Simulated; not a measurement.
# Se6Al4, PBE: a self-consistent calculation at fixed positions

Program: an electronic-structure code (development build), plane waves with its own PAW datasets. The cell is strained, with displaced atoms. It was generated, and needn't be a real material.

## Input

Lengths are in Å, energies in eV and positions fractional. Keys for the starting density, mixing and convergence are left out.

```yaml
crystal:
  lattice:
    - [-0.039524, 6.754932, 0.136829]
    - [5.731655, -3.411763, -0.062745]
    - [3.691994, -0.149639, -6.231483]
  atoms:
    - { symbol: Se, position: [0.760197, 0.341407, 0.994808] }
    - { symbol: Se, position: [0.578663, 0.336103, 0.492705] }
    - { symbol: Se, position: [0.079574, 0.968011, 0.019037] }
    - { symbol: Se, position: [0.924264, 0.999645, 0.514366] }
    - { symbol: Se, position: [0.414869, 0.676042, 0.98834] }
    - { symbol: Se, position: [0.253265, 0.675332, 0.504813] }
    - { symbol: Al, position: [0.472154, 0.102977, 0.872998] }
    - { symbol: Al, position: [0.641008, 0.09104, 0.357981] }
    - { symbol: Al, position: [0.129543, 0.439542, 0.853608] }
    - { symbol: Al, position: [0.291188, 0.424398, 0.392873] }
kpoints:
  mp_grid: { grid: [3, 4, 3], shift: [0.5, 0.5, 0.0] }
magnetization:
  spin_polarized: false
scf:
  occupations: { method: fermi_dirac }
  lower_state_search: "off"
hamiltonian:
  pseudopotentials: { kind: paw }
  xc: pbe
basis:
  ecutwfc: 420
```

## Result

- Free energy: -34971.1301 eV per cell, -3497.1130 eV per atom (its zero depends on the PAW datasets)
- Energy extrapolated to zero smearing: -34971.1299 eV per cell
- Valence electrons: 108
- k-points at the start of the run: 18
- Spin: not polarised

Electrons near each atom are the smooth valence density's integral over a sphere (radii in Å: Se 1.40, Al 1.40). The spheres may overlap, only waves up to 11 Å⁻¹ are summed, and the values aren't ionic charges.

| Atom | Electrons |
|---|---|
| Se 1 | 15.36 |
| Se 2 | 15.26 |
| Se 3 | 14.99 |
| Se 4 | 15.09 |
| Se 5 | 15.23 |
| Se 6 | 15.37 |
| Al 7 | 2.43 |
| Al 8 | 2.34 |
| Al 9 | 2.47 |
| Al 10 | 2.38 |

Long-wave Fourier components of the smooth valence density, as its integral over the cell times exp(-iG·r), in electrons:

| h k l | d, Å | Re | Im |
|---|---|---|---|
| 0 0 1 | 6.231 | -0.21 | 1.11 |
| 1 0 0 | 5.593 | -0.85 | -2.80 |
| 1 -1 0 | 5.538 | -3.74 | -0.79 |
| 0 1 1 | 5.431 | -1.47 | 1.77 |
| 1 -1 -1 | 5.012 | -1.66 | -0.34 |
| 0 1 0 | 4.917 | 0.35 | 1.00 |
| 1 0 1 | 4.820 | 2.12 | 0.52 |
| 1 0 -1 | 3.716 | 1.24 | 0.91 |
| 1 -1 1 | 3.606 | -5.86 | -2.65 |
| 0 1 2 | 3.582 | 2.45 | -3.08 |
| 2 -1 0 | 3.375 | 35.0 | -0.75 |
| 1 -2 -1 | 3.334 | -0.30 | -40.0 |
| 1 1 1 | 3.298 | -0.85 | -33.6 |
| 1 -1 -2 | 3.186 | -0.34 | 2.24 |

This state isn't known to be the ground state.
